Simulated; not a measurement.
# Rh4Ge2, HSE06: a self-consistent calculation at fixed positions

Program: an electronic-structure code (development build), plane waves with its own PAW datasets. The cell is a known structure type with other elements put in, then strained and with its atoms displaced. It was generated, and needn't be a real material.

## Input

Lengths are in Å, energies in eV and positions fractional. Keys for the starting density, mixing and convergence are left out.

```yaml
crystal:
  lattice:
    - [2.101513, 3.5855, -0.071468]
    - [-2.196546, 3.640368, -0.058094]
    - [-0.016899, -0.094518, 5.523668]
  atoms:
    - { symbol: Rh, position: [0.066176, 0.967637, 0.02224], spin: 1.0 }
    - { symbol: Rh, position: [0.02086, 0.053075, 0.511661], spin: 1.0 }
    - { symbol: Ge, position: [0.390411, 0.313777, 0.249581] }
    - { symbol: Ge, position: [0.695329, 0.696631, 0.74349] }
    - { symbol: Rh, position: [0.284159, 0.341178, 0.758561], spin: 1.0 }
    - { symbol: Rh, position: [0.657281, 0.663939, 0.222425], spin: 1.0 }
kpoints:
  mp_grid: { grid: [3, 3, 2], shift: [0, 0, 0] }
magnetization:
  spin_polarized: true
scf:
  occupations: { method: fermi_dirac }
hamiltonian:
  pseudopotentials: { kind: paw }
  xc: hse06
basis:
  ecutwfc: 420
```

## Result

The hybrid ran on the mesh above. Its free energy and density were then corrected to a 5×5×3 mesh, by adding the change that a PBE run showed between the two meshes.

- Free energy: -34211.7579 eV per cell, -5701.9597 eV per atom (its zero depends on the PAW datasets)
- Valence electrons: 96
- k-points at the start of the run: 10
- Spin: collinear
- Total spin moment of the cell: about 0.2 μB

Electrons near each atom are the smooth valence density's integral over a sphere (radii in Å: Rh 1.40, Ge 1.40). The spheres may overlap, only waves up to 11 Å⁻¹ are summed, and the values aren't ionic charges. The spin moments are the program's own, from other spheres that don't overlap.

| Atom | Electrons | Spin moment, μB |
|---|---|---|
| Rh 1 | 16.50 | 0.03 |
| Rh 2 | 16.43 | 0.08 |
| Ge 3 | 13.32 | 0.00 |
| Ge 4 | 13.38 | 0.00 |
| Rh 5 | 16.73 | 0.02 |
| Rh 6 | 16.66 | 0.07 |

Long-wave Fourier components of the smooth valence density, as its integral over the cell times exp(-iG·r), in electrons:

| h k l | d, Å | Re | Im |
|---|---|---|---|
| 0 0 1 | 5.521 | 2.76 | -0.78 |
| 0 1 0 | 3.736 | 3.10 | -1.11 |
| 1 0 0 | 3.651 | 2.34 | -5.13 |
| 1 1 0 | 3.610 | -2.26 | -7.00 |
| 0 1 -1 | 3.112 | -1.80 | 7.11 |
| 1 0 -1 | 3.079 | -5.80 | -9.72 |
| 0 1 1 | 3.076 | 0.00 | 6.00 |
| 1 1 -1 | 3.071 | 1.88 | 10.3 |
| 1 0 1 | 3.013 | 1.77 | 4.94 |
| 1 1 1 | 2.974 | -1.89 | -6.99 |
| 0 0 2 | 2.760 | -18.1 | -7.32 |
| 0 1 -2 | 2.233 | 24.8 | 1.11 |
| 1 1 -2 | 2.231 | 35.6 | -4.51 |
| 1 0 -2 | 2.227 | 26.4 | -3.43 |

This state isn't known to be the ground state.
